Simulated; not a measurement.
# Sr3LuB2, r2SCAN with spin-orbit coupling: a self-consistent calculation at fixed positions

Program: an electronic-structure code (development build), plane waves with its own PAW datasets. The cell is a known structure type with other elements put in, at an estimated volume. It was generated, and needn't be a real material.

## Input

Lengths are in Å, energies in eV and positions fractional. Keys for the starting density, mixing and convergence are left out.

```yaml
crystal:
  lattice:
    - [3.24368, 5.618216, 0.0]
    - [-3.24368, 5.618216, 0.0]
    - [0.0, 0.0, 3.59733]
  atoms:
    - { symbol: Sr, position: [0.5, 0.5, 0.5] }
    - { symbol: Sr, position: [0.5, 0.0, 0.5] }
    - { symbol: Sr, position: [0.0, 0.5, 0.5] }
    - { symbol: Lu, position: [0.0, 0.0, 0.0] }
    - { symbol: B, position: [0.3333, 0.3334, 0.0] }
    - { symbol: B, position: [0.6666, 0.6667, 0.0] }
kpoints:
  mp_grid: { grid: [3, 3, 5], shift: [0.0, 0.0, 0.5] }
magnetization:
  noncollinear: true
  spin_orbit: true
scf:
  occupations: { method: gaussian, width: 0.1081 }
hamiltonian:
  pseudopotentials: { kind: paw_fr }
  xc: r2scan
basis:
  ecutwfc: 500
```

## Result

- Free energy: -25677.3656 eV per cell, -4279.5609 eV per atom (its zero depends on the PAW datasets)
- Energy extrapolated to zero smearing: -25677.3496 eV per cell
- Valence electrons: 61
- k-points at the start of the run: 12
- Spin: spinor wavefunctions, with every site's spin moment under 0.01 μB

Electrons near each atom are the smooth valence density's integral over a sphere (radii in Å: Sr 1.40, Lu 1.40, B 1.15). The spheres may overlap, only waves up to 11 Å⁻¹ are summed, and the values aren't ionic charges.

| Atom | Electrons |
|---|---|
| Sr 1 | 8.36 |
| Sr 2 | 8.36 |
| Sr 3 | 8.36 |
| Lu 4 | 22.71 |
| B 5 | 2.59 |
| B 6 | 2.59 |

Long-wave Fourier components of the smooth valence density, as its integral over the cell times exp(-iG·r), in electrons:

| h k l | d, Å | Re | Im |
|---|---|---|---|
| 0 1 0 | 5.618 | 11.6 | 0.00 |
| 1 0 0 | 5.618 | 11.6 | 0.00 |
| 1 1 0 | 5.618 | 11.6 | 0.00 |
| 0 0 1 | 3.597 | 5.70 | 0.00 |
| 1 -1 0 | 3.244 | 16.1 | 0.00 |
| 1 2 0 | 3.244 | 16.1 | 0.00 |
| 2 1 0 | 3.244 | 16.1 | 0.00 |
| 0 1 1 | 3.030 | 20.4 | 0.00 |
| 0 1 -1 | 3.030 | 20.4 | 0.00 |
| 1 0 1 | 3.030 | 20.4 | 0.00 |
| 1 0 -1 | 3.030 | 20.4 | 0.00 |
| 1 1 1 | 3.030 | 20.4 | 0.00 |
| 1 1 -1 | 3.030 | 20.4 | 0.00 |
| 0 2 0 | 2.809 | 28.1 | 0.00 |

A later search on this cell and these settings reached a state 41 meV per atom lower, so the state above isn't the ground state.
